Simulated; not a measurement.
# Cd2Ge4, PBE: a self-consistent calculation at fixed positions

Program: an electronic-structure code (development build), plane waves with its own PAW datasets. The cell is a known structure type with other elements put in, then strained and with its atoms displaced. It was generated, and needn't be a real material.

## Input

Lengths are in Å, energies in eV and positions fractional. Keys for the starting density, mixing and convergence are left out.

```yaml
crystal:
  lattice:
    - [3.552547, -0.001439, -0.008583]
    - [-1.77752, 2.973897, 0.050318]
    - [-0.027672, 0.171348, 10.470246]
  atoms:
    - { symbol: Cd, position: [0.374709, 0.699314, 0.003208] }
    - { symbol: Cd, position: [0.684661, 0.353686, 0.482595] }
    - { symbol: Ge, position: [0.290082, 0.625879, 0.360072] }
    - { symbol: Ge, position: [0.607613, 0.251771, 0.863335] }
    - { symbol: Ge, position: [0.932037, 0.964784, 0.61412] }
    - { symbol: Ge, position: [0.042842, 0.04773, 0.124943] }
kpoints:
  mp_grid: { grid: [6, 6, 2], shift: [0.0, 0.5, 0.5] }
magnetization:
  spin_polarized: false
scf:
  occupations: { method: fermi_dirac }
  lower_state_search: "off"
hamiltonian:
  pseudopotentials: { kind: paw }
  xc: pbe
basis:
  ecutwfc: 420
```

## Result

- Free energy: -33680.3223 eV per cell, -5613.3871 eV per atom (its zero depends on the PAW datasets)
- Energy extrapolated to zero smearing: -33680.2738 eV per cell
- Valence electrons: 96
- k-points at the start of the run: 36
- Spin: not polarised

Electrons near each atom are the smooth valence density's integral over a sphere (radii in Å: Cd 1.40, Ge 1.40). The spheres may overlap, only waves up to 11 Å⁻¹ are summed, and the values aren't ionic charges.

| Atom | Electrons |
|---|---|
| Cd 1 | 19.60 |
| Cd 2 | 19.59 |
| Ge 3 | 13.16 |
| Ge 4 | 13.05 |
| Ge 5 | 13.05 |
| Ge 6 | 13.17 |

Long-wave Fourier components of the smooth valence density, as its integral over the cell times exp(-iG·r), in electrons:

| h k l | d, Å | Re | Im |
|---|---|---|---|
| 0 0 1 | 10.466 | -0.30 | -3.34 |
| 0 0 2 | 5.233 | 31.7 | 2.80 |
| 0 0 3 | 3.489 | -0.56 | -3.76 |
| 1 -1 0 | 3.050 | -4.47 | 3.25 |
| 1 0 0 | 3.049 | -6.72 | 0.94 |
| 0 1 0 | 2.972 | -0.60 | -1.42 |
| 1 -1 -1 | 2.945 | -10.4 | 12.4 |
| 1 0 1 | 2.936 | -22.4 | -20.2 |
| 1 0 -1 | 2.917 | 7.34 | -12.5 |
| 1 -1 1 | 2.912 | 9.24 | 11.3 |
| 0 1 1 | 2.883 | 15.5 | 14.4 |
| 0 1 -1 | 2.835 | -0.66 | 3.02 |
| 1 -1 -2 | 2.659 | -12.8 | 29.0 |
| 1 0 2 | 2.648 | -9.36 | -22.9 |

This state isn't known to be the ground state.
